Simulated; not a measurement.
# Sc, r2SCAN: a self-consistent calculation at fixed positions

Program: an electronic-structure code (development build), plane waves with its own PAW datasets. The system is an isolated atom, molecule or cluster in a periodic box.

## Input

Lengths are in Å, energies in eV and positions fractional. Keys for the starting density, mixing and convergence are left out.

```yaml
crystal:
  lattice:
    - [10.999645, 0.0, 0.0]
    - [0.0, 10.999645, 0.0]
    - [0.0, 0.0, 10.999645]
  atoms:
    - { symbol: Sc, position: [0.5, 0.5, 0.5], spin: 1.0 }
kpoints:
  mp_grid: { grid: [1, 1, 1], shift: [0.0, 0.0, 0.0] }
magnetization:
  spin_polarized: true
scf:
  occupations: { method: fermi_dirac, width: 0.0737 }
hamiltonian:
  pseudopotentials: { kind: paw }
  xc: r2scan
basis:
  ecutwfc: 500
```

## Result

- Free energy: -2136.5893 eV per cell, -2136.5893 eV per atom (its zero depends on the PAW datasets)
- Energy extrapolated to zero smearing: -2136.5891 eV per cell
- Valence electrons: 11
- k-points at the start of the run: 1 (the crystal's symmetry wasn't imposed)
- Spin: collinear
- Total spin moment of the cell: about 1.0 μB

Electrons near each atom are the smooth valence density's integral over a sphere (radii in Å: Sc 1.40). The spheres may overlap, only waves up to 11 Å⁻¹ are summed, and the values aren't ionic charges. The spin moments are the program's own, from other spheres that don't overlap.

| Atom | Electrons | Spin moment, μB |
|---|---|---|
| Sc 1 | 9.27 | 1.00 |

Long-wave Fourier components of the smooth valence density, as its integral over the cell times exp(-iG·r), in electrons:

| h k l | d, Å | Re | Im |
|---|---|---|---|
| 0 0 1 | 11.000 | -10.3 | 0.00 |
| 0 1 0 | 11.000 | -10.3 | 0.00 |
| 1 0 0 | 11.000 | -10.3 | 0.00 |
| 0 1 1 | 7.778 | 9.74 | 0.00 |
| 0 1 -1 | 7.778 | 9.74 | 0.00 |
| 1 0 1 | 7.778 | 9.75 | 0.00 |
| 1 0 -1 | 7.778 | 9.75 | 0.00 |
| 1 1 0 | 7.778 | 9.75 | 0.00 |
| 1 -1 0 | 7.778 | 9.75 | 0.00 |
| 1 1 1 | 6.351 | -9.25 | 0.00 |
| 1 1 -1 | 6.351 | -9.25 | 0.00 |
| 1 -1 1 | 6.351 | -9.25 | 0.00 |
| 1 -1 -1 | 6.351 | -9.25 | 0.00 |
| 0 0 2 | 5.500 | 8.84 | 0.00 |

This state isn't known to be the ground state.
